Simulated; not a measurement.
# CrCl2Ca2O2, r2SCAN: a self-consistent calculation at fixed positions

Program: an electronic-structure code (development build), plane waves with its own PAW datasets. The cell is a known structure type with other elements put in, at an estimated volume. It was generated, and needn't be a real material.

## Input

Lengths are in Å, energies in eV and positions fractional. Keys for the starting density, mixing and convergence are left out.

```yaml
crystal:
  lattice:
    - [0.0, 3.91446178, 0.0]
    - [3.91446178, 0.0, 0.0]
    - [1.95723139, 1.95723139, -7.6063326]
  atoms:
    - { symbol: Cr, position: [0.5, 0.5, 0.0] }
    - { symbol: Cl, position: [0.31738, 0.31738, 0.36524] }
    - { symbol: Cl, position: [0.68262, 0.68262, 0.63476] }
    - { symbol: Ca, position: [0.10434, 0.10434, 0.79132] }
    - { symbol: Ca, position: [0.89566, 0.89566, 0.20868] }
    - { symbol: O, position: [0.5, 0.0, 0.0] }
    - { symbol: O, position: [0.0, 0.5, 0.0] }
kpoints:
  mp_grid: { grid: [5, 5, 3], shift: [0.5, 0.5, 0.0] }
magnetization:
  spin_polarized: false
scf:
  occupations: { method: fermi_dirac }
  lower_state_search: "off"
hamiltonian:
  pseudopotentials: { kind: paw }
  xc: r2scan
basis:
  ecutwfc: 500
```

## Result

- Free energy: -10340.8169 eV per cell, -1477.2596 eV per atom (its zero depends on the PAW datasets)
- Energy extrapolated to zero smearing: -10340.7433 eV per cell
- Valence electrons: 60
- k-points at the start of the run: 24
- Spin: not polarised

Electrons near each atom are the smooth valence density's integral over a sphere (radii in Å: Cr 1.40, Cl 1.28, Ca 1.40, O 0.95). The spheres may overlap, only waves up to 11 Å⁻¹ are summed, and the values aren't ionic charges.

| Atom | Electrons |
|---|---|
| Cr 1 | 13.99 |
| Cl 2 | 6.25 |
| Cl 3 | 6.25 |
| Ca 4 | 8.42 |
| Ca 5 | 8.42 |
| O 6 | 5.76 |
| O 7 | 5.76 |

Long-wave Fourier components of the smooth valence density, as its integral over the cell times exp(-iG·r), in electrons:

| h k l | d, Å | Re | Im |
|---|---|---|---|
| 0 0 1 | 7.606 | 20.8 | 0.00 |
| 0 0 2 | 3.803 | 8.36 | 0.00 |
| 0 1 0 | 3.791 | -3.94 | 0.00 |
| 0 1 1 | 3.791 | -3.94 | 0.00 |
| 1 0 0 | 3.791 | -3.94 | 0.00 |
| 1 0 1 | 3.791 | -3.94 | 0.00 |
| 0 1 -1 | 3.099 | -6.88 | 0.00 |
| 1 0 -1 | 3.099 | -6.88 | 0.00 |
| 0 1 2 | 3.099 | -6.88 | 0.00 |
| 1 0 2 | 3.099 | -6.88 | 0.00 |
| 1 1 1 | 2.768 | 16.9 | 0.00 |
| 1 -1 0 | 2.768 | 16.9 | 0.00 |
| 1 1 0 | 2.601 | -0.82 | 0.00 |
| 1 1 2 | 2.601 | -0.82 | 0.00 |

This state isn't known to be the ground state.
